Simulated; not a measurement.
# OBiCe3, a composed functional: a self-consistent calculation at fixed positions

Program: an electronic-structure code (development build), plane waves with its own PAW datasets. The cell is a known structure type with other elements put in, at an estimated volume. It was generated, and needn't be a real material.

## Input

Lengths are in Å, energies in eV and positions fractional. Keys for the starting density, mixing and convergence are left out.

```yaml
crystal:
  lattice:
    - [5.12603507, 0.0, 0.0]
    - [0.0, 5.12603507, 0.0]
    - [0.0, 0.0, 5.12603507]
  atoms:
    - { symbol: O, position: [0.5, 0.5, 0.5] }
    - { symbol: Bi, position: [0.0, 0.0, 0.0] }
    - { symbol: Ce, position: [0.0, 0.5, 0.5] }
    - { symbol: Ce, position: [0.5, 0.0, 0.5] }
    - { symbol: Ce, position: [0.5, 0.5, 0.0] }
kpoints:
  mp_grid: { grid: [4, 4, 4], shift: [0.0, 0.0, 0.0] }
magnetization:
  spin_polarized: false
scf:
  occupations: { method: cold, width: 0.0289 }
  lower_state_search: "off"
hamiltonian:
  pseudopotentials: { kind: paw }
  xc: { exchange: { b88: 0.89, rpbe: 0.11 }, correlation: pbe }
basis:
  ecutwfc: 420
```

## Result

- Free energy: -32807.8211 eV per cell, -6561.5642 eV per atom (its zero depends on the PAW datasets)
- Energy extrapolated to zero smearing: -32807.8218 eV per cell
- Valence electrons: 57
- k-points at the start of the run: 10
- Spin: not polarised

Electrons near each atom are the smooth valence density's integral over a sphere (radii in Å: O 0.95, Bi 1.40, Ce 1.40). The spheres may overlap, only waves up to 11 Å⁻¹ are summed, and the values aren't ionic charges.

| Atom | Electrons |
|---|---|
| O 1 | 5.61 |
| Bi 2 | 12.88 |
| Ce 3 | 9.38 |
| Ce 4 | 9.38 |
| Ce 5 | 9.38 |

Long-wave Fourier components of the smooth valence density, as its integral over the cell times exp(-iG·r), in electrons:

| h k l | d, Å | Re | Im |
|---|---|---|---|
| 0 0 1 | 5.126 | -1.99 | 0.00 |
| 0 1 0 | 5.126 | -1.99 | 0.00 |
| 1 0 0 | 5.126 | -1.99 | 0.00 |
| 0 1 1 | 3.625 | 8.40 | 0.00 |
| 0 1 -1 | 3.625 | 8.40 | 0.00 |
| 1 0 1 | 3.625 | 8.40 | 0.00 |
| 1 0 -1 | 3.625 | 8.40 | 0.00 |
| 1 1 0 | 3.625 | 8.40 | 0.00 |
| 1 -1 0 | 3.625 | 8.40 | 0.00 |
| 1 1 1 | 2.959 | 16.7 | 0.00 |
| 1 1 -1 | 2.959 | 16.7 | 0.00 |
| 1 -1 1 | 2.959 | 16.7 | 0.00 |
| 1 -1 -1 | 2.959 | 16.7 | 0.00 |
| 0 0 2 | 2.563 | 20.5 | 0.00 |

This state isn't known to be the ground state.
